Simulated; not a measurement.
# BaF6Cr, r2SCAN: a self-consistent calculation at fixed positions

Program: an electronic-structure code (development build), plane waves with its own PAW datasets. The cell matches entry 1525278 of the Crystallography Open Database, at 1.010 times its volume per atom.

## Input

Lengths are in Å, energies in eV and positions fractional. Keys for the starting density, mixing and convergence are left out.

```yaml
crystal:
  lattice:
    - [3.6763691, 2.1225513, 2.38703113]
    - [-3.6763691, 2.1225513, 2.38703113]
    - [0.0, -4.24510259, 2.38703113]
  atoms:
    - { symbol: Ba, position: [0.5, 0.5, 0.5] }
    - { symbol: F, position: [0.26, 0.897, 0.26] }
    - { symbol: F, position: [0.26, 0.26, 0.897] }
    - { symbol: F, position: [0.897, 0.26, 0.26] }
    - { symbol: F, position: [0.74, 0.103, 0.74] }
    - { symbol: F, position: [0.103, 0.74, 0.74] }
    - { symbol: F, position: [0.74, 0.74, 0.103] }
    - { symbol: Cr, position: [0.0, 0.0, 0.0] }
kpoints:
  mp_grid: { grid: [4, 4, 4], shift: [0.0, 0.0, 0.0] }
magnetization:
  spin_polarized: true
scf:
  occupations: { method: fermi_dirac }
hamiltonian:
  pseudopotentials: { kind: paw }
  xc: r2scan
basis:
  ecutwfc: 500
```

## Result

- Free energy: -14215.2348 eV per cell, -1776.9043 eV per atom (its zero depends on the PAW datasets)
- Energy extrapolated to zero smearing: -14215.2221 eV per cell
- Valence electrons: 66
- k-points at the start of the run: 36 (the crystal's symmetry wasn't imposed)
- Spin: collinear
- Total spin moment of the cell: about 2.0 μB

Electrons near each atom are the smooth valence density's integral over a sphere (radii in Å: Ba 1.40, F 0.96, Cr 1.40). The spheres may overlap, only waves up to 11 Å⁻¹ are summed, and the values aren't ionic charges. The spin moments are the program's own, from other spheres that don't overlap.

| Atom | Electrons | Spin moment, μB |
|---|---|---|
| Ba 1 | 7.29 | 0.00 |
| F 2 | 6.74 | 0.00 |
| F 3 | 6.74 | 0.00 |
| F 4 | 6.75 | 0.02 |
| F 5 | 6.74 | 0.00 |
| F 6 | 6.75 | 0.02 |
| F 7 | 6.74 | 0.00 |
| Cr 8 | 15.09 | 1.63 |

Long-wave Fourier components of the smooth valence density, as its integral over the cell times exp(-iG·r), in electrons:

| h k l | d, Å | Re | Im |
|---|---|---|---|
| 1 0 0 | 4.758 | 13.9 | 0.00 |
| 0 1 0 | 4.758 | 13.8 | 0.00 |
| 0 0 1 | 4.758 | 13.8 | 0.00 |
| 1 -1 0 | 3.676 | 11.1 | 0.00 |
| 1 0 -1 | 3.676 | 11.1 | 0.00 |
| 0 1 -1 | 3.676 | 11.1 | 0.00 |
| 0 1 1 | 3.121 | 14.1 | 0.00 |
| 1 0 1 | 3.121 | 14.2 | 0.00 |
| 1 1 0 | 3.121 | 14.2 | 0.00 |
| 1 -1 1 | 2.909 | 15.1 | 0.00 |
| 1 -1 -1 | 2.909 | 15.1 | 0.00 |
| 1 1 -1 | 2.909 | 15.1 | 0.00 |
| 1 1 1 | 2.387 | -18.9 | 0.00 |
| 2 0 0 | 2.379 | -6.38 | 0.00 |

This state isn't known to be the ground state.
